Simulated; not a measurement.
# Br6Dy2, r2SCAN: a self-consistent calculation at fixed positions

Program: an electronic-structure code (development build), plane waves with its own PAW datasets. The cell is disordered. It was generated, and needn't be a real material.

## Input

Lengths are in Å, energies in eV and positions fractional. Keys for the starting density, mixing and convergence are left out.

```yaml
crystal:
  lattice:
    - [6.508813, -0.737537, 0.019098]
    - [-0.057249, 5.680329, 0.393055]
    - [-0.21204, -0.913635, 6.484486]
  atoms:
    - { symbol: Br, position: [0.688408, 0.63647, 0.690726] }
    - { symbol: Br, position: [0.881244, 0.184269, 0.856668] }
    - { symbol: Br, position: [0.148811, 0.527551, 0.292016] }
    - { symbol: Br, position: [0.379924, 0.239075, 0.63253] }
    - { symbol: Br, position: [0.480344, 0.911115, 0.977583] }
    - { symbol: Br, position: [0.063515, 0.718586, 0.916522] }
    - { symbol: Dy, position: [0.946782, 0.004705, 0.382528] }
    - { symbol: Dy, position: [0.615461, 0.445754, 0.201099] }
kpoints:
  mp_grid: { grid: [3, 3, 3], shift: [0.5, 0.0, 0.0] }
magnetization:
  spin_polarized: false
scf:
  occupations: { method: fermi_dirac }
  lower_state_search: standard
hamiltonian:
  pseudopotentials: { kind: paw }
  xc: r2scan
basis:
  ecutwfc: 500
```

## Result

- Free energy: -37990.6978 eV per cell, -4748.8372 eV per atom (its zero depends on the PAW datasets)
- Energy extrapolated to zero smearing: -37990.2865 eV per cell
- Valence electrons: 82
- k-points at the start of the run: 14
- Spin: not polarised

Electrons near each atom are the smooth valence density's integral over a sphere (radii in Å: Br 1.40, Dy 1.40). The spheres may overlap, only waves up to 11 Å⁻¹ are summed, and the values aren't ionic charges.

| Atom | Electrons |
|---|---|
| Br 1 | 6.08 |
| Br 2 | 6.09 |
| Br 3 | 6.12 |
| Br 4 | 6.05 |
| Br 5 | 6.04 |
| Br 6 | 6.02 |
| Dy 7 | 17.64 |
| Dy 8 | 17.65 |

Long-wave Fourier components of the smooth valence density, as its integral over the cell times exp(-iG·r), in electrons:

| h k l | d, Å | Re | Im |
|---|---|---|---|
| 0 0 1 | 6.534 | -0.80 | -15.7 |
| 1 0 0 | 6.500 | 4.33 | 14.9 |
| 0 1 0 | 5.637 | -1.86 | -3.35 |
| 1 0 -1 | 4.661 | -17.2 | 2.39 |
| 1 0 1 | 4.557 | -4.42 | -0.54 |
| 1 -1 0 | 4.545 | 17.6 | -7.44 |
| 0 1 -1 | 4.430 | -5.88 | -2.81 |
| 0 1 1 | 4.122 | -12.7 | 10.5 |
| 1 1 0 | 4.020 | 22.2 | 1.59 |
| 1 -1 1 | 3.809 | -20.8 | -14.7 |
| 1 -1 -1 | 3.658 | -12.2 | 5.60 |
| 1 1 -1 | 3.529 | -4.91 | 14.4 |
| 1 1 1 | 3.328 | -1.46 | -25.8 |
| 0 0 2 | 3.267 | -11.0 | 8.47 |

This state isn't known to be the ground state.
